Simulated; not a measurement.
# K2LiCBr6, PBE: a self-consistent calculation at fixed positions

Program: an electronic-structure code (development build), plane waves with its own PAW datasets. The cell is a known structure type with other elements put in, then strained and with its atoms displaced. It was generated, and needn't be a real material.

## Input

Lengths are in Å, energies in eV and positions fractional. Keys for the starting density, mixing and convergence are left out.

```yaml
crystal:
  lattice:
    - [0.009159, 4.684377, 4.675007]
    - [4.698112, 0.028081, 4.656085]
    - [4.675178, 4.64252, 0.051015]
  atoms:
    - { symbol: K, position: [0.271824, 0.237099, 0.254606] }
    - { symbol: K, position: [0.777442, 0.73893, 0.731366] }
    - { symbol: Li, position: [0.476584, 0.512653, 0.501073] }
    - { symbol: C, position: [0.983649, 0.02529, 0.982548] }
    - { symbol: Br, position: [0.778169, 0.239568, 0.225734] }
    - { symbol: Br, position: [0.232731, 0.748243, 0.221429] }
    - { symbol: Br, position: [0.245604, 0.76938, 0.769312] }
    - { symbol: Br, position: [0.767519, 0.23359, 0.765945] }
    - { symbol: Br, position: [0.219003, 0.208884, 0.78891] }
    - { symbol: Br, position: [0.773437, 0.76064, 0.223549] }
kpoints:
  mp_grid: { grid: [4, 4, 4], shift: [0.0, 0.5, 0.5] }
magnetization:
  spin_polarized: false
scf:
  occupations: { method: fermi_dirac }
  lower_state_search: "off"
hamiltonian:
  pseudopotentials: { kind: paw }
  xc: pbe
basis:
  ecutwfc: 420
```

## Result

- Free energy: -20231.8167 eV per cell, -2023.1817 eV per atom (its zero depends on the PAW datasets)
- Energy extrapolated to zero smearing: -20231.7760 eV per cell
- Valence electrons: 67
- k-points at the start of the run: 32
- Spin: not polarised

Electrons near each atom are the smooth valence density's integral over a sphere (radii in Å: K 1.40, Li 1.40, C 1.06, Br 1.40). The spheres may overlap, only waves up to 11 Å⁻¹ are summed, and the values aren't ionic charges.

| Atom | Electrons |
|---|---|
| K 1 | 7.87 |
| K 2 | 7.87 |
| Li 3 | 2.97 |
| C 4 | 3.69 |
| Br 5 | 6.23 |
| Br 6 | 6.25 |
| Br 7 | 6.25 |
| Br 8 | 6.29 |
| Br 9 | 6.38 |
| Br 10 | 6.22 |

Long-wave Fourier components of the smooth valence density, as its integral over the cell times exp(-iG·r), in electrons:

| h k l | d, Å | Re | Im |
|---|---|---|---|
| 1 1 1 | 5.412 | 6.39 | 0.20 |
| 1 0 0 | 5.397 | 5.13 | -0.15 |
| 0 1 0 | 5.368 | 4.03 | 0.06 |
| 0 0 1 | 5.333 | 4.79 | 0.17 |
| 0 1 1 | 4.682 | 1.63 | -0.37 |
| 1 0 1 | 4.649 | 1.65 | 1.41 |
| 1 1 0 | 4.640 | 1.93 | -0.48 |
| 2 1 1 | 3.309 | 8.67 | -3.65 |
| 1 2 1 | 3.307 | 8.74 | 0.77 |
| 1 -1 0 | 3.304 | 8.10 | -1.18 |
| 1 1 2 | 3.294 | 8.85 | 0.47 |
| 1 0 -1 | 3.284 | 8.74 | -1.91 |
| 0 1 -1 | 3.260 | 8.79 | -1.67 |
| 1 2 2 | 2.826 | -0.72 | 0.49 |

This state isn't known to be the ground state.
